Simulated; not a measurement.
# HgC3O3, PBE: a self-consistent calculation at fixed positions

Program: an electronic-structure code (development build), plane waves with its own PAW datasets. The system is an isolated atom, molecule or cluster in a periodic box.

## Input

Lengths are in Å, energies in eV and positions fractional. Keys for the starting density, mixing and convergence are left out.

```yaml
crystal:
  lattice:
    - [12.683926, 0.0, 0.0]
    - [0.0, 11.470855, 0.0]
    - [0.0, 0.0, 10.822554]
  atoms:
    - { symbol: Hg, position: [0.527164604, 0.546235033, 0.500618965], spin: 0.1429 }
    - { symbol: C, position: [0.376031968, 0.60988868, 0.497669912], spin: 0.1429 }
    - { symbol: O, position: [0.289652691, 0.643827762, 0.496364959], spin: 0.1429 }
    - { symbol: C, position: [0.645840448, 0.630214941, 0.392140049], spin: 0.1429 }
    - { symbol: O, position: [0.710347309, 0.674911213, 0.332689089], spin: 0.1429 }
    - { symbol: C, position: [0.568555256, 0.401427276, 0.608353614], spin: 0.1429 }
    - { symbol: O, position: [0.592010548, 0.325088787, 0.667310911], spin: 0.1429 }
kpoints:
  mp_grid: { grid: [1, 1, 1], shift: [0.0, 0.0, 0.0] }
magnetization:
  spin_polarized: true
scf:
  occupations: { method: fermi_dirac }
hamiltonian:
  pseudopotentials: { kind: paw }
  xc: pbe
basis:
  ecutwfc: 420
total_charge: 1
```

## Result

- Free energy: -16256.1154 eV per cell, -2322.3022 eV per atom (its zero depends on the PAW datasets)
- Energy extrapolated to zero smearing: -16256.0693 eV per cell
- Valence electrons: 49
- k-points at the start of the run: 1
- Spin: collinear
- Total spin moment of the cell: about 0.7 μB

Electrons near each atom are the smooth valence density's integral over a sphere (radii in Å: Hg 1.40, C 1.06, O 0.95). The spheres may overlap, only waves up to 11 Å⁻¹ are summed, and the values aren't ionic charges. The spin moments are the program's own, from other spheres that don't overlap.

| Atom | Electrons | Spin moment, μB |
|---|---|---|
| Hg 1 | 18.77 | 0.00 |
| C 2 | 4.72 | 0.02 |
| O 3 | 5.88 | 0.03 |
| C 4 | 4.68 | 0.02 |
| O 5 | 5.89 | 0.03 |
| C 6 | 4.90 | 0.01 |
| O 7 | 5.96 | 0.02 |

Long-wave Fourier components of the smooth valence density, as its integral over the cell times exp(-iG·r), in electrons:

| h k l | d, Å | Re | Im |
|---|---|---|---|
| 1 0 0 | 12.684 | -34.8 | 8.31 |
| 0 1 0 | 11.471 | -35.4 | 12.9 |
| 0 0 1 | 10.823 | -39.8 | -0.12 |
| 1 1 0 | 8.508 | 28.8 | -9.33 |
| 1 -1 0 | 8.508 | 25.5 | -0.08 |
| 1 0 1 | 8.233 | 32.0 | -6.30 |
| 1 0 -1 | 8.233 | 26.5 | 0.88 |
| 0 1 1 | 7.872 | 42.1 | -12.6 |
| 0 1 -1 | 7.872 | 18.6 | -12.1 |
| 1 1 1 | 6.689 | -34.8 | 18.0 |
| 1 1 -1 | 6.689 | -18.9 | -2.23 |
| 1 -1 1 | 6.689 | -15.5 | -10.2 |
| 1 -1 -1 | 6.689 | -26.4 | 2.13 |
| 2 0 0 | 6.342 | 10.5 | -13.4 |

This state isn't known to be the ground state.
